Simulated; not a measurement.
# Na2CdPbIr2H2I2, r2SCAN +U: a self-consistent calculation at fixed positions

Program: an electronic-structure code (development build), plane waves with its own PAW datasets. The cell is a stack of two films. It was generated, and needn't be a real material.

## Input

Lengths are in Å, energies in eV and positions fractional. Keys for the starting density, mixing and convergence are left out.

```yaml
crystal:
  lattice:
    - [7.289596, -0.042598, 0.03646]
    - [0.028174, -4.911525, 0.019953]
    - [0.038835, -0.032133, 7.864915]
  atoms:
    - { symbol: Na, position: [0.259927, 0.394092, 0.190049] }
    - { symbol: Cd, position: [0.508585, 0.918557, 0.19858] }
    - { symbol: Pb, position: [0.758963, 0.411049, 0.205435] }
    - { symbol: Na, position: [0.001748, 0.914917, 0.186364] }
    - { symbol: Ir, position: [0.261866, 0.400494, 0.802614], spin: 1.0 }
    - { symbol: Ir, position: [0.864801, 0.871509, 0.614226], spin: 1.0 }
    - { symbol: H, position: [0.081664, 0.870271, 0.819857] }
    - { symbol: H, position: [0.089627, 0.390238, 0.573404] }
    - { symbol: I, position: [0.75052, 0.380702, 0.831271] }
    - { symbol: I, position: [0.383933, 0.857952, 0.567756] }
kpoints:
  mp_grid: { grid: [3, 4, 3], shift: [0.0, 0.0, 0.5] }
magnetization:
  spin_polarized: true
scf:
  occupations: { method: fermi_dirac }
hamiltonian:
  pseudopotentials: { kind: paw }
  xc: r2scan
  hubbard:
    projectors: all-electron-ortho-atomic
    sites: [{ species: Ir, l: d, u: 2.92, j: 0.86 }]
basis:
  ecutwfc: 500
```

## Result

- Free energy: -62140.9428 eV per cell, -6214.0943 eV per atom (its zero depends on the PAW datasets)
- Energy extrapolated to zero smearing: -62140.8871 eV per cell
- Valence electrons: 122
- k-points at the start of the run: 19
- Spin: collinear
- Total spin moment of the cell: about 3.2 μB

Electrons near each atom are the smooth valence density's integral over a sphere (radii in Å: Na 1.40, Cd 1.40, Pb 1.40, Ir 1.40, H 0.66, I 1.40). The spheres may overlap, only waves up to 11 Å⁻¹ are summed, and the values aren't ionic charges. The spin moments are the program's own, from other spheres that don't overlap.

| Atom | Electrons | Spin moment, μB |
|---|---|---|
| Na 1 | 8.25 | 0.00 |
| Cd 2 | 18.66 | -0.03 |
| Pb 3 | 12.01 | -0.03 |
| Na 4 | 8.23 | -0.01 |
| Ir 5 | 15.37 | 1.20 |
| Ir 6 | 15.36 | 1.28 |
| H 7 | 0.49 | -0.26 |
| H 8 | 0.49 | -0.32 |
| I 9 | 15.04 | 0.03 |
| I 10 | 15.02 | -0.01 |

Long-wave Fourier components of the smooth valence density, as its integral over the cell times exp(-iG·r), in electrons:

| h k l | d, Å | Re | Im |
|---|---|---|---|
| 0 0 1 | 7.864 | 2.02 | 1.18 |
| 1 0 0 | 7.289 | -10.8 | 5.30 |
| 1 0 1 | 5.372 | 2.26 | 14.5 |
| 1 0 -1 | 5.320 | -3.40 | -7.41 |
| 0 1 0 | 4.911 | 3.10 | 5.07 |
| 0 1 1 | 4.181 | -12.8 | -35.3 |
| 0 1 -1 | 4.151 | -24.2 | -6.78 |
| 1 1 0 | 4.095 | -5.94 | -4.15 |
| 1 -1 0 | 4.051 | -8.14 | 5.31 |
| 0 0 2 | 3.932 | -37.1 | -28.0 |
| 1 1 1 | 3.650 | -9.18 | 8.19 |
| 2 0 0 | 3.644 | -16.3 | 23.8 |
| 1 1 -1 | 3.614 | 10.7 | -7.45 |
| 1 -1 -1 | 3.603 | -1.28 | -13.2 |

This state isn't known to be the ground state.
